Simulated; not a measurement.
# Al2ErYb2, PBE: a self-consistent calculation at fixed positions

Program: an electronic-structure code (development build), plane waves with its own PAW datasets. The cell is a known structure type with other elements put in, then strained and with its atoms displaced. It was generated, and needn't be a real material.

## Input

Lengths are in Å, energies in eV and positions fractional. Keys for the starting density, mixing and convergence are left out.

```yaml
crystal:
  lattice:
    - [0.062858, 4.469537, 0.013255]
    - [4.488675, 0.062858, 0.021952]
    - [2.247598, 2.249189, -5.63504]
  atoms:
    - { symbol: Al, position: [0.765076, 0.281893, 0.476059] }
    - { symbol: Al, position: [0.241475, 0.745576, 0.509743] }
    - { symbol: Er, position: [0.989308, 0.979185, 0.029293] }
    - { symbol: Yb, position: [0.371929, 0.378039, 0.244465] }
    - { symbol: Yb, position: [0.649867, 0.598876, 0.74572] }
kpoints:
  mp_grid: { grid: [4, 4, 3], shift: [0.5, 0.5, 0.5] }
magnetization:
  spin_polarized: true
scf:
  occupations: { method: fermi_dirac }
hamiltonian:
  pseudopotentials: { kind: paw }
  xc: pbe
basis:
  ecutwfc: 420
```

## Result

- Free energy: -40750.0333 eV per cell, -8150.0067 eV per atom (its zero depends on the PAW datasets)
- Energy extrapolated to zero smearing: -40749.8676 eV per cell
- Valence electrons: 76
- k-points at the start of the run: 24
- Spin: collinear
- Total spin moment of the cell: about 2.5 μB

Electrons near each atom are the smooth valence density's integral over a sphere (radii in Å: Al 1.40, Er 1.40, Yb 1.40). The spheres may overlap, only waves up to 11 Å⁻¹ are summed, and the values aren't ionic charges. The spin moments are the program's own, from other spheres that don't overlap.

| Atom | Electrons | Spin moment, μB |
|---|---|---|
| Al 1 | 2.32 | -0.01 |
| Al 2 | 2.29 | 0.00 |
| Er 3 | 19.86 | 2.54 |
| Yb 4 | 22.43 | -0.01 |
| Yb 5 | 22.39 | -0.01 |

Long-wave Fourier components of the smooth valence density, as its integral over the cell times exp(-iG·r), in electrons:

| h k l | d, Å | Re | Im |
|---|---|---|---|
| 0 0 1 | 5.652 | 14.9 | -3.67 |
| 0 1 0 | 4.185 | -12.8 | 0.13 |
| 1 0 0 | 4.164 | -7.27 | 2.84 |
| 0 1 1 | 4.157 | -7.37 | -3.46 |
| 1 0 1 | 4.147 | -12.4 | -0.89 |
| 1 1 1 | 3.212 | 47.7 | 1.49 |
| 1 -1 0 | 3.123 | 46.2 | -5.68 |
| 0 1 -1 | 2.900 | 34.1 | 5.23 |
| 1 0 -1 | 2.889 | 37.8 | 1.09 |
| 1 0 2 | 2.872 | 33.6 | -4.32 |
| 0 1 2 | 2.872 | 37.9 | -0.02 |
| 0 0 2 | 2.826 | -17.9 | -6.89 |
| 1 1 0 | 2.806 | 14.2 | 2.63 |
| 1 1 2 | 2.779 | 14.2 | -2.34 |

This state isn't known to be the ground state. An open f shell has many self-consistent states, and a run often ends in a higher one.
